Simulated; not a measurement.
# PbHo2Au, PBE: a self-consistent calculation at fixed positions

Program: an electronic-structure code (development build), plane waves with its own PAW datasets. The cell is a known structure type with other elements put in, then strained and with its atoms displaced. It was generated, and needn't be a real material.

## Input

Lengths are in Å, energies in eV and positions fractional. Keys for the starting density, mixing and convergence are left out.

```yaml
crystal:
  lattice:
    - [0.02567, 3.722281, 3.76243]
    - [3.80294, 0.068186, 3.719914]
    - [3.828405, 3.70523, 0.042721]
  atoms:
    - { symbol: Pb, position: [0.0191, 0.008759, 0.994413] }
    - { symbol: Ho, position: [0.281896, 0.174283, 0.270303] }
    - { symbol: Ho, position: [0.53117, 0.497634, 0.432598] }
    - { symbol: Au, position: [0.714666, 0.778014, 0.771727] }
kpoints:
  mp_grid: { grid: [4, 4, 4], shift: [0.5, 0.5, 0.5] }
magnetization:
  spin_polarized: false
scf:
  occupations: { method: fermi_dirac }
  lower_state_search: "off"
hamiltonian:
  pseudopotentials: { kind: paw }
  xc: pbe
basis:
  ecutwfc: 420
```

## Result

- Free energy: -47691.0512 eV per cell, -11922.7628 eV per atom (its zero depends on the PAW datasets)
- Energy extrapolated to zero smearing: -47690.4230 eV per cell
- Valence electrons: 75
- k-points at the start of the run: 32
- Spin: not polarised

Electrons near each atom are the smooth valence density's integral over a sphere (radii in Å: Pb 1.40, Ho 1.40, Au 1.40). The spheres may overlap, only waves up to 11 Å⁻¹ are summed, and the values aren't ionic charges.

| Atom | Electrons |
|---|---|
| Pb 1 | 12.11 |
| Ho 2 | 19.07 |
| Ho 3 | 19.05 |
| Au 4 | 17.78 |

Long-wave Fourier components of the smooth valence density, as its integral over the cell times exp(-iG·r), in electrons:

| h k l | d, Å | Re | Im |
|---|---|---|---|
| 1 1 1 | 4.364 | -9.85 | -3.97 |
| 1 0 0 | 4.324 | -12.8 | 0.41 |
| 0 0 1 | 4.296 | -5.04 | -8.05 |
| 0 1 0 | 4.257 | 3.75 | -0.75 |
| 0 1 1 | 3.803 | -4.54 | 5.41 |
| 1 1 0 | 3.719 | -4.45 | -9.25 |
| 1 0 1 | 3.679 | -4.21 | 6.54 |
| 1 1 2 | 2.662 | 38.8 | 4.95 |
| 1 0 -1 | 2.659 | 38.7 | -5.51 |
| 1 2 1 | 2.659 | 38.5 | 6.44 |
| 2 1 1 | 2.646 | 41.3 | -0.36 |
| 1 -1 0 | 2.626 | 37.5 | -6.74 |
| 0 1 -1 | 2.586 | 37.5 | 1.15 |
| 1 2 2 | 2.295 | 5.32 | -9.50 |

This state isn't known to be the ground state.
